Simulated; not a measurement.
# Fe2Cl2Ga2, CAM-B3LYP: a self-consistent calculation at fixed positions

Program: an electronic-structure code (development build), plane waves with its own PAW datasets. The cell is a known structure type with other elements put in, at an estimated volume. It was generated, and needn't be a real material.

## Input

Lengths are in Å, energies in eV and positions fractional. Keys for the starting density, mixing and convergence are left out.

```yaml
crystal:
  lattice:
    - [4.010078, 0.0, 0.0]
    - [0.0, 3.57627, 0.0]
    - [0.0, 0.0, 8.496287]
  atoms:
    - { symbol: Fe, position: [0.0, 0.5, 0.122], spin: 4.0 }
    - { symbol: Fe, position: [0.5, 0.0, 0.878], spin: 4.0 }
    - { symbol: Cl, position: [0.0, 0.0, 0.32] }
    - { symbol: Cl, position: [0.5, 0.5, 0.68] }
    - { symbol: Ga, position: [0.0, 0.0, 0.935] }
    - { symbol: Ga, position: [0.5, 0.5, 0.065] }
kpoints:
  mp_grid: { grid: [5, 5, 2], shift: [0, 0, 0] }
magnetization:
  spin_polarized: true
scf:
  occupations: { method: fermi_dirac }
hamiltonian:
  pseudopotentials: { kind: paw }
  xc: cam_b3lyp
basis:
  ecutwfc: 420
```

## Result

- Free energy: -18728.9108 eV per cell, -3121.4851 eV per atom (its zero depends on the PAW datasets)
- Energy extrapolated to zero smearing: -18728.9108 eV per cell
- Valence electrons: 72
- k-points at the start of the run: 18
- Spin: collinear
- Total spin moment of the cell: about 4.7 μB

Electrons near each atom are the smooth valence density's integral over a sphere (radii in Å: Fe 1.40, Cl 1.28, Ga 1.40). The spheres may overlap, only waves up to 11 Å⁻¹ are summed, and the values aren't ionic charges. The spin moments are the program's own, from other spheres that don't overlap.

| Atom | Electrons | Spin moment, μB |
|---|---|---|
| Fe 1 | 16.20 | 2.31 |
| Fe 2 | 16.20 | 2.31 |
| Cl 3 | 6.19 | 0.04 |
| Cl 4 | 6.19 | 0.04 |
| Ga 5 | 12.80 | -0.05 |
| Ga 6 | 12.80 | -0.05 |

Long-wave Fourier components of the smooth valence density, as its integral over the cell times exp(-iG·r), in electrons:

| h k l | d, Å | Re | Im |
|---|---|---|---|
| 0 0 1 | 8.496 | 38.8 | 0.00 |
| 0 0 2 | 4.248 | 9.53 | 0.00 |
| 1 0 1 | 3.626 | 0.00 | -17.4 |
| 1 0 -1 | 3.626 | 0.00 | 17.4 |
| 0 1 1 | 3.296 | 0.00 | 16.9 |
| 0 1 -1 | 3.296 | 0.00 | -16.9 |
| 1 0 2 | 2.916 | 0.03 | -4.47 |
| 1 0 -2 | 2.916 | -0.03 | 4.47 |
| 0 0 3 | 2.832 | -2.17 | 0.00 |
| 0 1 2 | 2.736 | 0.00 | 38.9 |
| 0 1 -2 | 2.736 | 0.00 | -38.9 |
| 1 1 0 | 2.669 | 1.30 | 0.01 |
| 1 -1 0 | 2.669 | 1.30 | 0.01 |
| 1 1 1 | 2.546 | -2.07 | -0.01 |

This state isn't known to be the ground state.
